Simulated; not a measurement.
# RuN, a composed functional: a self-consistent calculation at fixed positions

Program: an electronic-structure code (development build), plane waves with its own PAW datasets. The cell is a known structure type with other elements put in, at an estimated volume. It was generated, and needn't be a real material.

## Input

Lengths are in Å, energies in eV and positions fractional. Keys for the starting density, mixing and convergence are left out.

```yaml
crystal:
  lattice:
    - [0.0, 2.31008284, 2.31008284]
    - [2.31008284, 0.0, 2.31008284]
    - [2.31008284, 2.31008284, 0.0]
  atoms:
    - { symbol: Ru, position: [0.0, 0.0, 0.0] }
    - { symbol: "N", position: [0.25, 0.25, 0.25] }
kpoints:
  mp_grid: { grid: [7, 7, 7], shift: [0.0, 0.0, 0.0] }
magnetization:
  spin_polarized: false
scf:
  occupations: { method: fermi_dirac }
  lower_state_search: "off"
hamiltonian:
  pseudopotentials: { kind: paw }
  xc: { exchange: pbe, correlation: lda }
basis:
  ecutwfc: 420
```

## Result

- Free energy: -6317.6624 eV per cell, -3158.8312 eV per atom (its zero depends on the PAW datasets)
- Energy extrapolated to zero smearing: -6317.6455 eV per cell
- Valence electrons: 21
- k-points at the start of the run: 20
- Spin: not polarised

Electrons near each atom are the smooth valence density's integral over a sphere (radii in Å: Ru 1.40, N 1.02). The spheres may overlap, only waves up to 11 Å⁻¹ are summed, and the values aren't ionic charges.

| Atom | Electrons |
|---|---|
| Ru 1 | 15.55 |
| N 2 | 5.04 |

Long-wave Fourier components of the smooth valence density, as its integral over the cell times exp(-iG·r), in electrons:

| h k l | d, Å | Re | Im |
|---|---|---|---|
| 0 0 1 | 2.667 | 8.58 | -3.07 |
| 0 1 0 | 2.667 | 8.58 | -3.07 |
| 1 0 0 | 2.667 | 8.58 | -3.07 |
| 1 1 1 | 2.667 | 8.58 | 3.07 |
| 0 1 1 | 2.310 | 4.70 | 0.00 |
| 1 0 1 | 2.310 | 4.70 | 0.00 |
| 1 1 0 | 2.310 | 4.70 | 0.00 |
| 1 2 1 | 1.633 | 5.21 | 0.00 |
| 2 1 1 | 1.633 | 5.21 | 0.00 |
| 0 1 -1 | 1.633 | 5.21 | 0.00 |
| 1 0 -1 | 1.633 | 5.21 | 0.00 |
| 1 1 2 | 1.633 | 5.21 | 0.00 |
| 1 -1 0 | 1.633 | 5.21 | 0.00 |
| 0 1 2 | 1.393 | 2.52 | 0.79 |

This state isn't known to be the ground state.
